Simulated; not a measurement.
# Cs2Br6Fe2, a composed functional +U: a self-consistent calculation at fixed positions

Program: an electronic-structure code (development build), plane waves with its own PAW datasets. The cell is a known structure type with other elements put in, at an estimated volume. It was generated, and needn't be a real material.

## Input

Lengths are in Å, energies in eV and positions fractional. Keys for the starting density, mixing and convergence are left out.

```yaml
crystal:
  lattice:
    - [3.781643, 6.549997, 0.0]
    - [-3.781643, 6.549997, 0.0]
    - [0.0, 0.0, 6.304477]
  atoms:
    - { symbol: Cs, position: [0.3333, 0.3334, 0.75] }
    - { symbol: Cs, position: [0.6666, 0.6667, 0.25] }
    - { symbol: Br, position: [0.15754, 0.15754, 0.25] }
    - { symbol: Br, position: [0.84246, 0.31508, 0.75] }
    - { symbol: Br, position: [0.68492, 0.15754, 0.25] }
    - { symbol: Br, position: [0.84246, 0.84246, 0.75] }
    - { symbol: Br, position: [0.15754, 0.68492, 0.25] }
    - { symbol: Br, position: [0.31508, 0.84246, 0.75] }
    - { symbol: Fe, position: [0.0, 0.0, 0.0] }
    - { symbol: Fe, position: [0.0, 0.0, 0.5] }
kpoints:
  mp_grid: { grid: [3, 3, 3], shift: [0.0, 0.0, 0.5] }
magnetization:
  spin_polarized: false
scf:
  occupations: { method: cold, width: 0.0116 }
  lower_state_search: "off"
hamiltonian:
  pseudopotentials: { kind: paw }
  xc:
    exchange: { pbe: { weight: 1.0, kappa: 0.946, mu: 0.1431 } }
    correlation: { pbe: { weight: 1.0, beta: 0.0708 } }
  hubbard:
    projectors: all-electron-ortho-atomic
    sites: [{ species: Fe, l: d, u_eff: 4.63 }]
basis:
  ecutwfc: 420
```

## Result

- Free energy: -36542.1663 eV per cell, -3654.2166 eV per atom (its zero depends on the PAW datasets)
- Energy extrapolated to zero smearing: -36542.1663 eV per cell
- Valence electrons: 92
- k-points at the start of the run: 8
- Spin: not polarised

Electrons near each atom are the smooth valence density's integral over a sphere (radii in Å: Cs 1.40, Br 1.40, Fe 1.40). The spheres may overlap, only waves up to 11 Å⁻¹ are summed, and the values aren't ionic charges.

| Atom | Electrons |
|---|---|
| Cs 1 | 6.68 |
| Cs 2 | 6.68 |
| Br 3 | 6.09 |
| Br 4 | 6.09 |
| Br 5 | 6.09 |
| Br 6 | 6.09 |
| Br 7 | 6.09 |
| Br 8 | 6.09 |
| Fe 9 | 15.25 |
| Fe 10 | 15.25 |

Eigenvalues of the Hubbard occupation matrices (for one spin):

- Fe 9 3d: 0.18 0.18 0.99 0.99 0.99
- Fe 10 3d: 0.18 0.18 0.99 0.99 0.99

Long-wave Fourier components of the smooth valence density, as its integral over the cell times exp(-iG·r), in electrons:

| h k l | d, Å | Re | Im |
|---|---|---|---|
| 0 1 0 | 6.550 | 30.7 | 0.00 |
| 1 0 0 | 6.550 | 30.7 | 0.00 |
| 1 1 0 | 6.550 | 30.7 | 0.00 |
| 0 1 1 | 4.542 | 2.01 | 0.00 |
| 0 1 -1 | 4.542 | -2.01 | 0.00 |
| 1 0 1 | 4.542 | 2.01 | 0.00 |
| 1 0 -1 | 4.542 | -2.01 | 0.00 |
| 1 1 1 | 4.542 | -2.01 | 0.00 |
| 1 1 -1 | 4.542 | 2.01 | 0.00 |
| 1 -1 0 | 3.782 | 26.0 | 0.01 |
| 1 2 0 | 3.782 | 26.0 | 0.00 |
| 2 1 0 | 3.782 | 26.0 | 0.00 |
| 0 2 0 | 3.275 | 10.4 | 0.00 |
| 2 0 0 | 3.275 | 10.4 | 0.00 |

This state isn't known to be the ground state.
